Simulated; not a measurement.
# Ni4Pr2, PBE: a self-consistent calculation at fixed positions

Program: an electronic-structure code (development build), plane waves with its own PAW datasets. The cell matches entry 1521762 of the Crystallography Open Database, at 1.035 times its volume per atom.

## Input

Lengths are in Å, energies in eV and positions fractional. Keys for the starting density, mixing and convergence are left out.

```yaml
crystal:
  lattice:
    - [0.0, 3.676607, 3.676607]
    - [3.676607, 0.0, 3.676607]
    - [3.676607, 3.676607, 0.0]
  atoms:
    - { symbol: Ni, position: [0.625, 0.625, 0.625] }
    - { symbol: Ni, position: [0.125, 0.625, 0.625] }
    - { symbol: Ni, position: [0.625, 0.625, 0.125] }
    - { symbol: Ni, position: [0.625, 0.125, 0.625] }
    - { symbol: Pr, position: [0.0, 0.0, 0.0] }
    - { symbol: Pr, position: [0.25, 0.25, 0.25] }
kpoints:
  mp_grid: { grid: [4, 4, 4], shift: [0.0, 0.0, 0.0] }
magnetization:
  spin_polarized: false
scf:
  occupations: { method: fermi_dirac }
  lower_state_search: "off"
hamiltonian:
  pseudopotentials: { kind: paw }
  xc: pbe
basis:
  ecutwfc: 420
```

## Result

- Free energy: -37229.5229 eV per cell, -6204.9205 eV per atom (its zero depends on the PAW datasets)
- Energy extrapolated to zero smearing: -37229.1305 eV per cell
- Valence electrons: 98
- k-points at the start of the run: 8
- Spin: not polarised

Electrons near each atom are the smooth valence density's integral over a sphere (radii in Å: Ni 1.38, Pr 1.40). The spheres may overlap, only waves up to 11 Å⁻¹ are summed, and the values aren't ionic charges.

| Atom | Electrons |
|---|---|
| Ni 1 | 17.62 |
| Ni 2 | 17.62 |
| Ni 3 | 17.62 |
| Ni 4 | 17.62 |
| Pr 5 | 10.62 |
| Pr 6 | 10.62 |

Long-wave Fourier components of the smooth valence density, as its integral over the cell times exp(-iG·r), in electrons:

| h k l | d, Å | Re | Im |
|---|---|---|---|
| 0 0 1 | 4.245 | -13.7 | 13.7 |
| 0 1 0 | 4.245 | -13.7 | 13.7 |
| 1 0 0 | 4.245 | -13.7 | 13.7 |
| 1 1 1 | 4.245 | -13.7 | -13.7 |
| 0 1 -1 | 2.600 | 8.78 | 0.00 |
| 1 0 -1 | 2.600 | 8.78 | 0.00 |
| 1 1 2 | 2.600 | 8.78 | 0.00 |
| 1 -1 0 | 2.600 | 8.78 | 0.00 |
| 1 2 1 | 2.600 | 8.78 | 0.00 |
| 2 1 1 | 2.600 | 8.78 | 0.00 |
| 0 1 2 | 2.217 | 19.2 | 19.2 |
| 0 2 1 | 2.217 | 19.2 | 19.2 |
| 1 0 2 | 2.217 | 19.2 | 19.2 |
| 1 1 -1 | 2.217 | 19.2 | -19.2 |

This state isn't known to be the ground state.
